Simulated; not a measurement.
# TeSe2Os2, a composed functional: a self-consistent calculation at fixed positions

Program: an electronic-structure code (development build), plane waves with its own PAW datasets. The cell is a known structure type with other elements put in, at an estimated volume. It was generated, and needn't be a real material.

## Input

Lengths are in Å, energies in eV and positions fractional. Keys for the starting density, mixing and convergence are left out.

```yaml
crystal:
  lattice:
    - [0.0, 3.917676, 0.0]
    - [3.917676, 0.0, 0.0]
    - [1.958838, 1.958838, -6.197863]
  atoms:
    - { symbol: Te, position: [0.0, 0.0, 0.0] }
    - { symbol: Se, position: [0.25, 0.75, 0.5] }
    - { symbol: Se, position: [0.75, 0.25, 0.5] }
    - { symbol: Os, position: [0.33969, 0.33969, 0.32062], spin: 2.0 }
    - { symbol: Os, position: [0.66031, 0.66031, 0.67938], spin: 2.0 }
kpoints:
  mp_grid: { grid: [3, 3, 2], shift: [0, 0, 0] }
magnetization:
  spin_polarized: true
scf:
  occupations: { method: fermi_dirac }
hamiltonian:
  pseudopotentials: { kind: paw }
  xc: { exchange: pbesol, correlation: pbesol, exx: { coeff: 0.099 } }
basis:
  ecutwfc: 420
```

## Result

The hybrid ran on the mesh above. Its free energy and density were then corrected to a 5×5×3 mesh, by adding the change that a PBEsol run showed between the two meshes.

- Free energy: -40295.2191 eV per cell, -8059.0438 eV per atom (its zero depends on the PAW datasets)
- Valence electrons: 80
- k-points at the start of the run: 8
- Spin: collinear
- Total spin moment of the cell: about 0.1 μB

Electrons near each atom are the smooth valence density's integral over a sphere (radii in Å: Te 1.40, Se 1.40, Os 1.40). The spheres may overlap, only waves up to 11 Å⁻¹ are summed, and the values aren't ionic charges. The spin moments are the program's own, from other spheres that don't overlap.

| Atom | Electrons | Spin moment, μB |
|---|---|---|
| Te 1 | 13.98 | 0.09 |
| Se 2 | 16.33 | 0.00 |
| Se 3 | 16.33 | 0.00 |
| Os 4 | 15.53 | 0.01 |
| Os 5 | 15.53 | 0.01 |

Long-wave Fourier components of the smooth valence density, as its integral over the cell times exp(-iG·r), in electrons:

| h k l | d, Å | Re | Im |
|---|---|---|---|
| 0 0 1 | 6.198 | -26.8 | 0.00 |
| 0 1 0 | 3.736 | -0.61 | 0.00 |
| 0 1 1 | 3.736 | -0.61 | 0.00 |
| 1 0 0 | 3.736 | -0.61 | 0.00 |
| 1 0 1 | 3.736 | -0.61 | 0.00 |
| 0 0 2 | 3.099 | 20.1 | 0.00 |
| 0 1 2 | 2.843 | 26.0 | 0.00 |
| 0 1 -1 | 2.843 | 26.1 | 0.00 |
| 1 0 2 | 2.843 | 26.0 | 0.00 |
| 1 0 -1 | 2.843 | 26.1 | 0.00 |
| 1 1 1 | 2.770 | 4.94 | 0.00 |
| 1 -1 0 | 2.770 | 4.94 | 0.00 |
| 1 1 0 | 2.529 | 20.5 | 0.00 |
| 1 1 2 | 2.529 | 20.5 | 0.00 |

This state isn't known to be the ground state.
